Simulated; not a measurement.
# Fe2Ni4S8, PBE: a self-consistent calculation at fixed positions

Program: an electronic-structure code (development build), plane waves with its own PAW datasets. The cell is disordered. It was generated, and needn't be a real material.

## Input

Lengths are in Å, energies in eV and positions fractional. Keys for the starting density, mixing and convergence are left out.

```yaml
crystal:
  lattice:
    - [5.804991, -0.764861, -0.158156]
    - [0.315074, 5.502758, -1.815312]
    - [0.205914, 0.417904, 6.814158]
  atoms:
    - { symbol: Fe, position: [0.429381, 0.783006, 0.504794] }
    - { symbol: Fe, position: [0.22792, 0.185931, 0.412479] }
    - { symbol: Ni, position: [0.12775, 0.680319, 0.187754] }
    - { symbol: Ni, position: [0.508183, 0.440536, 0.119819] }
    - { symbol: Ni, position: [0.088603, 0.228263, 0.97807] }
    - { symbol: Ni, position: [0.105462, 0.621563, 0.734733] }
    - { symbol: S, position: [0.435649, 0.20218, 0.75417] }
    - { symbol: S, position: [0.738777, 0.840194, 0.170641] }
    - { symbol: S, position: [0.855667, 0.373322, 0.32054] }
    - { symbol: S, position: [0.723523, 0.976746, 0.862266] }
    - { symbol: S, position: [0.390345, 0.975119, 0.064913] }
    - { symbol: S, position: [0.649248, 0.557059, 0.72071] }
    - { symbol: S, position: [0.878492, 0.217548, 0.647414] }
    - { symbol: S, position: [0.873725, 0.793718, 0.494243] }
kpoints:
  mp_grid: { grid: [3, 3, 3], shift: [0.5, 0.5, 0.0] }
magnetization:
  spin_polarized: false
scf:
  occupations: { method: fermi_dirac }
  lower_state_search: "off"
hamiltonian:
  pseudopotentials: { kind: paw }
  xc: pbe
basis:
  ecutwfc: 420
```

## Result

- Free energy: -39524.9284 eV per cell, -2823.2092 eV per atom (its zero depends on the PAW datasets)
- Energy extrapolated to zero smearing: -39524.5633 eV per cell
- Valence electrons: 152
- k-points at the start of the run: 14
- Spin: not polarised

Electrons near each atom are the smooth valence density's integral over a sphere (radii in Å: Fe 1.40, Ni 1.38, S 1.32). The spheres may overlap, only waves up to 11 Å⁻¹ are summed, and the values aren't ionic charges.

| Atom | Electrons |
|---|---|
| Fe 1 | 15.19 |
| Fe 2 | 15.14 |
| Ni 3 | 17.35 |
| Ni 4 | 17.25 |
| Ni 5 | 17.33 |
| Ni 6 | 17.14 |
| S 7 | 5.30 |
| S 8 | 5.27 |
| S 9 | 5.19 |
| S 10 | 5.40 |
| S 11 | 5.28 |
| S 12 | 5.27 |
| S 13 | 5.35 |
| S 14 | 5.32 |

Long-wave Fourier components of the smooth valence density, as its integral over the cell times exp(-iG·r), in electrons:

| h k l | d, Å | Re | Im |
|---|---|---|---|
| 0 0 1 | 6.607 | 5.73 | -8.71 |
| 1 0 0 | 5.845 | 8.72 | -31.7 |
| 0 1 0 | 5.603 | -15.7 | 3.92 |
| 0 1 -1 | 4.934 | -9.37 | -18.8 |
| 1 0 -1 | 4.425 | 13.8 | -6.45 |
| 1 0 1 | 4.332 | -0.52 | 10.2 |
| 1 -1 0 | 4.183 | -0.47 | 5.27 |
| 1 1 0 | 3.920 | -3.01 | -0.04 |
| 1 -1 1 | 3.849 | 0.53 | -13.1 |
| 0 1 1 | 3.823 | -10.6 | -12.7 |
| 1 1 -1 | 3.696 | 10.6 | 21.0 |
| 0 0 2 | 3.304 | 2.52 | -16.1 |
| 1 -1 -1 | 3.285 | 19.3 | 12.2 |
| 0 1 -2 | 3.226 | 2.75 | -42.2 |

This state isn't known to be the ground state.
